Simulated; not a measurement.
# Ge4N4O2, PBE: a self-consistent calculation at fixed positions

Program: an electronic-structure code (development build), plane waves with its own PAW datasets. The cell is a slab in vacuum. It was generated, and needn't be a real material.

## Input

Lengths are in Å, energies in eV and positions fractional. Keys for the starting density, mixing and convergence are left out.

```yaml
crystal:
  lattice:
    - [7.349234, 0.0, 0.0]
    - [1.755913, 5.096812, 0.0]
    - [0.0, 0.0, 21.36590659]
  atoms:
    - { symbol: Ge, position: [0.728045, 0.353039, 0.43655445] }
    - { symbol: Ge, position: [0.457078, 0.806542, 0.50975032] }
    - { symbol: Ge, position: [0.040731, 0.161963, 0.53918545] }
    - { symbol: Ge, position: [0.615252, 0.23922, 0.56587284] }
    - { symbol: "N", position: [0.571072, 0.465412, 0.49476763] }
    - { symbol: "N", position: [0.250672, 0.854145, 0.55529274] }
    - { symbol: "N", position: [0.375924, 0.96953, 0.43412716] }
    - { symbol: "N", position: [0.967511, 0.136407, 0.45926359] }
    - { symbol: O, position: [0.127794, 0.422872, 0.53703678] }
    - { symbol: O, position: [0.629258, 0.914517, 0.53764394] }
kpoints:
  mp_grid: { grid: [3, 4, 1], shift: [0.5, 0.5, 0.0] }
magnetization:
  spin_polarized: false
scf:
  occupations: { method: fermi_dirac }
hamiltonian:
  pseudopotentials: { kind: paw }
  xc: pbe
basis:
  ecutwfc: 420
```

## Result

- Free energy: -19836.2346 eV per cell, -1983.6235 eV per atom (its zero depends on the PAW datasets)
- Energy extrapolated to zero smearing: -19836.0212 eV per cell
- Valence electrons: 88
- k-points at the start of the run: 6
- Spin: not polarised

Electrons near each atom are the smooth valence density's integral over a sphere (radii in Å: Ge 1.40, N 1.02, O 0.95). The spheres may overlap, only waves up to 11 Å⁻¹ are summed, and the values aren't ionic charges.

| Atom | Electrons |
|---|---|
| Ge 1 | 13.74 |
| Ge 2 | 15.15 |
| Ge 3 | 14.04 |
| Ge 4 | 13.20 |
| N 5 | 5.27 |
| N 6 | 4.81 |
| N 7 | 4.41 |
| N 8 | 4.77 |
| O 9 | 5.52 |
| O 10 | 5.83 |

Long-wave Fourier components of the smooth valence density, as the integral over the cell of the density times exp(-iG·r), in electrons:

| h k l | d, Å | Re | Im |
|---|---|---|---|
| 0 0 1 | 21.366 | -83.3 | 5.42 |
| 0 0 2 | 10.683 | 70.2 | -10.4 |
| 0 0 3 | 7.122 | -51.5 | 14.4 |
| 1 0 0 | 6.948 | -14.0 | 9.10 |
| 1 0 1 | 6.608 | 16.1 | -8.61 |
| 1 0 -1 | 6.608 | 10.2 | -7.43 |
| 1 0 2 | 5.825 | -16.5 | 6.02 |
| 1 0 -2 | 5.825 | -5.26 | 4.08 |
| 0 0 4 | 5.341 | 30.6 | -17.3 |
| 0 1 0 | 5.097 | 9.30 | -19.8 |
| 1 0 3 | 4.973 | 15.5 | -1.87 |
| 1 0 -3 | 4.973 | 0.24 | 0.05 |
| 0 1 1 | 4.958 | -7.92 | 21.1 |
| 0 1 -1 | 4.958 | -9.89 | 14.5 |

This state isn't known to be the ground state.
